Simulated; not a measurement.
# Pt4Y2, revPBE: a self-consistent calculation at fixed positions

Program: an electronic-structure code (development build), plane waves with its own PAW datasets. The cell is a known structure type with other elements put in, at an estimated volume. It was generated, and needn't be a real material.

## Input

Lengths are in Å, energies in eV and positions fractional. Keys for the starting density, mixing and convergence are left out.

```yaml
crystal:
  lattice:
    - [0.0, 3.715215, 3.715215]
    - [3.715215, 0.0, 3.715215]
    - [3.715215, 3.715215, 0.0]
  atoms:
    - { symbol: Pt, position: [0.625, 0.625, 0.625] }
    - { symbol: Pt, position: [0.125, 0.625, 0.625] }
    - { symbol: Pt, position: [0.625, 0.625, 0.125] }
    - { symbol: Pt, position: [0.625, 0.125, 0.625] }
    - { symbol: "Y", position: [0.0, 0.0, 0.0] }
    - { symbol: "Y", position: [0.25, 0.25, 0.25] }
kpoints:
  mp_grid: { grid: [4, 4, 4], shift: [0.0, 0.0, 0.0] }
magnetization:
  spin_polarized: false
scf:
  occupations: { method: fermi_dirac }
  lower_state_search: "off"
hamiltonian:
  pseudopotentials: { kind: paw }
  xc: revpbe
basis:
  ecutwfc: 420
```

## Result

- Free energy: -57844.0324 eV per cell, -9640.6721 eV per atom (its zero depends on the PAW datasets)
- Energy extrapolated to zero smearing: -57843.9804 eV per cell
- Valence electrons: 94
- k-points at the start of the run: 8
- Spin: not polarised

Electrons near each atom are the smooth valence density's integral over a sphere (radii in Å: Pt 1.40, Y 1.40). The spheres may overlap, only waves up to 11 Å⁻¹ are summed, and the values aren't ionic charges.

| Atom | Electrons |
|---|---|
| Pt 1 | 17.34 |
| Pt 2 | 17.34 |
| Pt 3 | 17.34 |
| Pt 4 | 17.34 |
| Y 5 | 9.02 |
| Y 6 | 9.02 |

Long-wave Fourier components of the smooth valence density, as its integral over the cell times exp(-iG·r), in electrons:

| h k l | d, Å | Re | Im |
|---|---|---|---|
| 0 0 1 | 4.290 | -12.4 | 12.4 |
| 0 1 0 | 4.290 | -12.4 | 12.4 |
| 1 0 0 | 4.290 | -12.4 | 12.4 |
| 1 1 1 | 4.290 | -12.4 | -12.4 |
| 0 1 -1 | 2.627 | 8.74 | 0.00 |
| 1 0 -1 | 2.627 | 8.74 | 0.00 |
| 1 1 2 | 2.627 | 8.74 | 0.00 |
| 1 2 1 | 2.627 | 8.74 | 0.00 |
| 1 -1 0 | 2.627 | 8.74 | 0.00 |
| 2 1 1 | 2.627 | 8.74 | 0.00 |
| 0 1 2 | 2.240 | 14.4 | 14.4 |
| 0 2 1 | 2.240 | 14.4 | 14.4 |
| 1 0 2 | 2.240 | 14.4 | 14.4 |
| 1 1 -1 | 2.240 | 14.4 | -14.4 |

This state isn't known to be the ground state.
